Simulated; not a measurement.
# Ta2Sb2, r2SCAN: a self-consistent calculation at fixed positions

Program: an electronic-structure code (development build), plane waves with its own PAW datasets. The cell is a known structure type with other elements put in, then strained and with its atoms displaced. It was generated, and needn't be a real material.

## Input

Lengths are in Å, energies in eV and positions fractional. Keys for the starting density, mixing and convergence are left out.

```yaml
crystal:
  lattice:
    - [2.230377, 3.520163, -0.134277]
    - [-2.248326, 3.530526, -0.026976]
    - [-0.174965, -0.151809, 6.7885]
  atoms:
    - { symbol: Ta, position: [0.372821, 0.278525, 0.986209] }
    - { symbol: Ta, position: [0.696166, 0.617749, 0.489047] }
    - { symbol: Sb, position: [0.308144, 0.372026, 0.378054] }
    - { symbol: Sb, position: [0.687033, 0.678178, 0.872338] }
kpoints:
  mp_grid: { grid: [5, 5, 3], shift: [0.5, 0.0, 0.0] }
magnetization:
  spin_polarized: false
scf:
  occupations: { method: fermi_dirac }
  lower_state_search: "off"
hamiltonian:
  pseudopotentials: { kind: paw }
  xc: r2scan
basis:
  ecutwfc: 500
```

## Result

- Free energy: -32880.4401 eV per cell, -8220.1100 eV per atom (its zero depends on the PAW datasets)
- Energy extrapolated to zero smearing: -32880.3506 eV per cell
- Valence electrons: 56
- k-points at the start of the run: 38
- Spin: not polarised

Electrons near each atom are the smooth valence density's integral over a sphere (radii in Å: Ta 1.40, Sb 1.40). The spheres may overlap, only waves up to 11 Å⁻¹ are summed, and the values aren't ionic charges.

| Atom | Electrons |
|---|---|
| Ta 1 | 11.27 |
| Ta 2 | 11.44 |
| Sb 3 | 13.74 |
| Sb 4 | 13.66 |

Long-wave Fourier components of the smooth valence density, as its integral over the cell times exp(-iG·r), in electrons:

| h k l | d, Å | Re | Im |
|---|---|---|---|
| 0 0 1 | 6.777 | -0.36 | 0.54 |
| 0 1 0 | 3.788 | -19.5 | -0.61 |
| 1 0 0 | 3.766 | -16.2 | 1.74 |
| 1 1 0 | 3.523 | -18.4 | 0.74 |
| 0 0 2 | 3.389 | 14.8 | 21.9 |
| 1 0 -1 | 3.389 | 9.12 | 1.17 |
| 0 1 1 | 3.332 | -4.08 | 0.93 |
| 0 1 -1 | 3.282 | 16.1 | -2.81 |
| 1 0 1 | 3.203 | -14.1 | 0.18 |
| 1 1 -1 | 3.185 | -12.8 | 3.00 |
| 1 1 1 | 3.069 | 6.95 | -0.87 |
| 1 0 -2 | 2.606 | -5.59 | 7.47 |
| 0 1 2 | 2.548 | -5.91 | -11.4 |
| 0 1 -2 | 2.503 | -3.96 | 7.28 |

This state isn't known to be the ground state.
